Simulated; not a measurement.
# Mn2Ir2, a composed functional +U: a self-consistent calculation at fixed positions

Program: an electronic-structure code (development build), plane waves with its own PAW datasets. The cell is strained, with displaced atoms. It was generated, and needn't be a real material.

## Input

Lengths are in Å, energies in eV and positions fractional. Keys for the starting density, mixing and convergence are left out.

```yaml
crystal:
  lattice:
    - [3.761208, -0.000314, 0.000368]
    - [-0.000314, 3.760484, 0.000445]
    - [0.000347, 0.000421, 3.553607]
  atoms:
    - { symbol: Mn, position: [0.994901, 0.501987, 0.487955] }
    - { symbol: Mn, position: [0.496303, 0.012356, 0.509178] }
    - { symbol: Ir, position: [0.999192, 0.006998, 0.00278] }
    - { symbol: Ir, position: [0.507869, 0.514116, 0.99032] }
kpoints:
  mp_grid: { grid: [5, 5, 5], shift: [0.0, 0.0, 0.5] }
magnetization:
  spin_polarized: false
scf:
  occupations: { method: fermi_dirac }
  lower_state_search: "off"
hamiltonian:
  pseudopotentials: { kind: paw }
  xc: { exchange: { pbe: 0.18, rpw86: 0.82 }, correlation: lda }
  hubbard:
    projectors: all-electron-ortho-atomic
    sites:
      - { species: Ir, l: d, u: 3.68, j: 0.56 }
      - { species: Mn, l: d, u: 7.05, j: 0.67 }
basis:
  ecutwfc: 420
```

## Result

- Free energy: -32047.8859 eV per cell, -8011.9715 eV per atom (its zero depends on the PAW datasets)
- Energy extrapolated to zero smearing: -32047.8229 eV per cell
- Valence electrons: 64
- k-points at the start of the run: 63
- Spin: not polarised

Electrons near each atom are the smooth valence density's integral over a sphere (radii in Å: Mn 1.40, Ir 1.40). The spheres may overlap, only waves up to 11 Å⁻¹ are summed, and the values aren't ionic charges.

| Atom | Electrons |
|---|---|
| Mn 1 | 14.99 |
| Mn 2 | 14.99 |
| Ir 3 | 16.48 |
| Ir 4 | 16.49 |

Eigenvalues of the Hubbard occupation matrices (for one spin):

- Mn 1 3d: 0.27 0.34 0.35 0.96 0.97
- Mn 2 3d: 0.27 0.34 0.35 0.96 0.97
- Ir 3 5d: 0.74 0.82 0.84 0.84 0.89
- Ir 4 5d: 0.74 0.82 0.84 0.84 0.89

Long-wave Fourier components of the smooth valence density, as its integral over the cell times exp(-iG·r), in electrons:

| h k l | d, Å | Re | Im |
|---|---|---|---|
| 1 0 0 | 3.761 | 0.01 | 0.76 |
| 0 1 0 | 3.760 | 0.00 | -0.23 |
| 0 0 1 | 3.554 | 0.35 | 0.30 |
| 1 -1 0 | 2.659 | -1.62 | -0.63 |
| 1 1 0 | 2.659 | -1.74 | -1.24 |
| 1 0 1 | 2.583 | 0.05 | -1.56 |
| 0 1 1 | 2.583 | 0.05 | 1.59 |
| 1 0 -1 | 2.583 | 0.03 | 2.32 |
| 0 1 -1 | 2.583 | 0.06 | 0.40 |
| 1 1 1 | 2.129 | 28.6 | -0.98 |
| 1 -1 -1 | 2.129 | 28.6 | 1.30 |
| 1 -1 1 | 2.129 | 28.6 | 2.15 |
| 1 1 -1 | 2.129 | 28.6 | -1.82 |
| 2 0 0 | 1.881 | 24.2 | 0.32 |

A later search on this cell and these settings reached a lower state, so the state above isn't the ground state.
